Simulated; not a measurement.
# Li8Br4Cl4, a composed functional: a self-consistent calculation at fixed positions

Program: an electronic-structure code (development build), plane waves with its own PAW datasets. The cell is a known structure type with other elements put in, at an estimated volume, with no exact symmetry. It was generated, and needn't be a real material.

## Input

Lengths are in Å, energies in eV and positions fractional. Keys for the starting density, mixing and convergence are left out.

```yaml
crystal:
  lattice:
    - [7.06991785, -0.09689264, -0.0721836]
    - [-0.11281033, 7.65529412, 0.06972849]
    - [-0.07744933, 0.06424945, 7.1036296]
  atoms:
    - { symbol: Li, position: [0.356656, 0.366513, 0.043166] }
    - { symbol: Li, position: [0.175824, 0.117346, 0.615084] }
    - { symbol: Li, position: [0.121038, 0.646289, 0.558319] }
    - { symbol: Li, position: [0.320227, 0.880501, 0.11021] }
    - { symbol: Li, position: [0.86454, 0.180164, 0.967934] }
    - { symbol: Li, position: [0.689452, 0.387569, 0.400709] }
    - { symbol: Li, position: [0.632706, 0.864031, 0.469893] }
    - { symbol: Li, position: [0.793045, 0.587038, 0.884342] }
    - { symbol: Br, position: [0.193925, 0.641709, 0.908653] }
    - { symbol: Br, position: [0.261771, 0.376886, 0.381815] }
    - { symbol: Br, position: [0.735007, 0.895939, 0.087728] }
    - { symbol: Br, position: [0.784799, 0.127449, 0.581409] }
    - { symbol: Cl, position: [0.203379, 0.116907, 0.933646] }
    - { symbol: Cl, position: [0.292164, 0.872797, 0.433855] }
    - { symbol: Cl, position: [0.706688, 0.376857, 0.064422] }
    - { symbol: Cl, position: [0.774763, 0.60947, 0.569108] }
kpoints:
  mp_grid: { grid: [3, 3, 3], shift: [0.5, 0.0, 0.5] }
magnetization:
  spin_polarized: false
scf:
  occupations: { method: fermi_dirac }
  lower_state_search: "off"
hamiltonian:
  pseudopotentials: { kind: paw }
  xc: { exchange: { rpw86: 0.59, rpbe: 0.41 }, correlation: pbesol }
basis:
  ecutwfc: 420
```

## Result

- Free energy: -17300.5659 eV per cell, -1081.2854 eV per atom (its zero depends on the PAW datasets)
- Energy extrapolated to zero smearing: -17300.5659 eV per cell
- Valence electrons: 80
- k-points at the start of the run: 14
- Spin: not polarised

Electrons near each atom are the smooth valence density's integral over a sphere (radii in Å: Li 1.40, Br 1.40, Cl 1.28). The spheres may overlap, only waves up to 11 Å⁻¹ are summed, and the values aren't ionic charges.

| Atom | Electrons |
|---|---|
| Li 1 | 2.77 |
| Li 2 | 2.70 |
| Li 3 | 2.78 |
| Li 4 | 2.76 |
| Li 5 | 3.06 |
| Li 6 | 2.89 |
| Li 7 | 2.79 |
| Li 8 | 2.96 |
| Br 9 | 6.13 |
| Br 10 | 6.11 |
| Br 11 | 6.09 |
| Br 12 | 6.14 |
| Cl 13 | 6.29 |
| Cl 14 | 6.28 |
| Cl 15 | 6.34 |
| Cl 16 | 6.31 |

Long-wave Fourier components of the smooth valence density, as its integral over the cell times exp(-iG·r), in electrons:

| h k l | d, Å | Re | Im |
|---|---|---|---|
| 0 1 0 | 7.652 | -0.20 | -0.86 |
| 0 0 1 | 7.102 | 0.55 | -0.36 |
| 1 0 0 | 7.067 | 1.88 | 0.68 |
| 1 -1 0 | 5.266 | -1.85 | -3.13 |
| 0 1 1 | 5.252 | -0.96 | -4.57 |
| 0 1 -1 | 5.160 | 1.24 | -4.17 |
| 1 1 0 | 5.120 | 1.54 | -4.35 |
| 1 0 -1 | 5.062 | 1.76 | -8.62 |
| 1 0 1 | 4.958 | -0.21 | 7.24 |
| 1 -1 -1 | 4.287 | 0.48 | -1.08 |
| 1 -1 1 | 4.175 | 4.34 | -0.77 |
| 1 1 -1 | 4.160 | 1.19 | 1.53 |
| 1 1 1 | 4.147 | 4.56 | 0.89 |
| 0 2 0 | 3.826 | 0.83 | 0.74 |

This state isn't known to be the ground state.
